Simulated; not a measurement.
# Cd2, PBE: a self-consistent calculation at fixed positions

Program: an electronic-structure code (development build), plane waves with its own PAW datasets. The cell matches entry 9012436 of the Crystallography Open Database, at 0.976 times its volume per atom.

## Input

Lengths are in Å, energies in eV and positions fractional. Keys for the starting density, mixing and convergence are left out.

```yaml
crystal:
  lattice:
    - [1.474374, 2.553691, 0.0]
    - [-1.474374, 2.553691, 0.0]
    - [0.0, 0.0, 5.560977]
  atoms:
    - { symbol: Cd, position: [0.33333, 0.33334, 0.25] }
    - { symbol: Cd, position: [0.66666, 0.66667, 0.75] }
kpoints:
  mp_grid: { grid: [7, 7, 3], shift: [0.0, 0.0, 0.0] }
magnetization:
  spin_polarized: false
scf:
  occupations: { method: fermi_dirac }
  lower_state_search: "off"
hamiltonian:
  pseudopotentials: { kind: paw }
  xc: pbe
basis:
  ecutwfc: 420
```

## Result

- Free energy: -16508.9166 eV per cell, -8254.4583 eV per atom (its zero depends on the PAW datasets)
- Energy extrapolated to zero smearing: -16508.9077 eV per cell
- Valence electrons: 40
- k-points at the start of the run: 16
- Spin: not polarised

Electrons near each atom are the smooth valence density's integral over a sphere (radii in Å: Cd 1.40). The spheres may overlap, only waves up to 11 Å⁻¹ are summed, and the values aren't ionic charges.

| Atom | Electrons |
|---|---|
| Cd 1 | 18.77 |
| Cd 2 | 18.77 |

Long-wave Fourier components of the smooth valence density, as its integral over the cell times exp(-iG·r), in electrons:

| h k l | d, Å | Re | Im |
|---|---|---|---|
| 0 0 2 | 2.780 | -25.5 | 0.00 |
| 0 1 0 | 2.554 | -11.9 | 0.00 |
| 1 1 0 | 2.554 | -11.9 | 0.00 |
| 1 0 0 | 2.554 | -11.9 | 0.00 |
| 0 1 1 | 2.321 | -18.8 | 0.00 |
| 0 1 -1 | 2.321 | 18.8 | 0.00 |
| 1 0 1 | 2.321 | -18.8 | 0.00 |
| 1 0 -1 | 2.321 | 18.8 | 0.00 |
| 1 1 1 | 2.321 | 18.8 | 0.00 |
| 1 1 -1 | 2.321 | -18.8 | 0.00 |
| 0 1 2 | 1.881 | 8.53 | 0.00 |
| 0 1 -2 | 1.881 | 8.53 | 0.00 |
| 1 1 2 | 1.881 | 8.53 | 0.00 |
| 1 1 -2 | 1.881 | 8.53 | 0.00 |

This state isn't known to be the ground state.
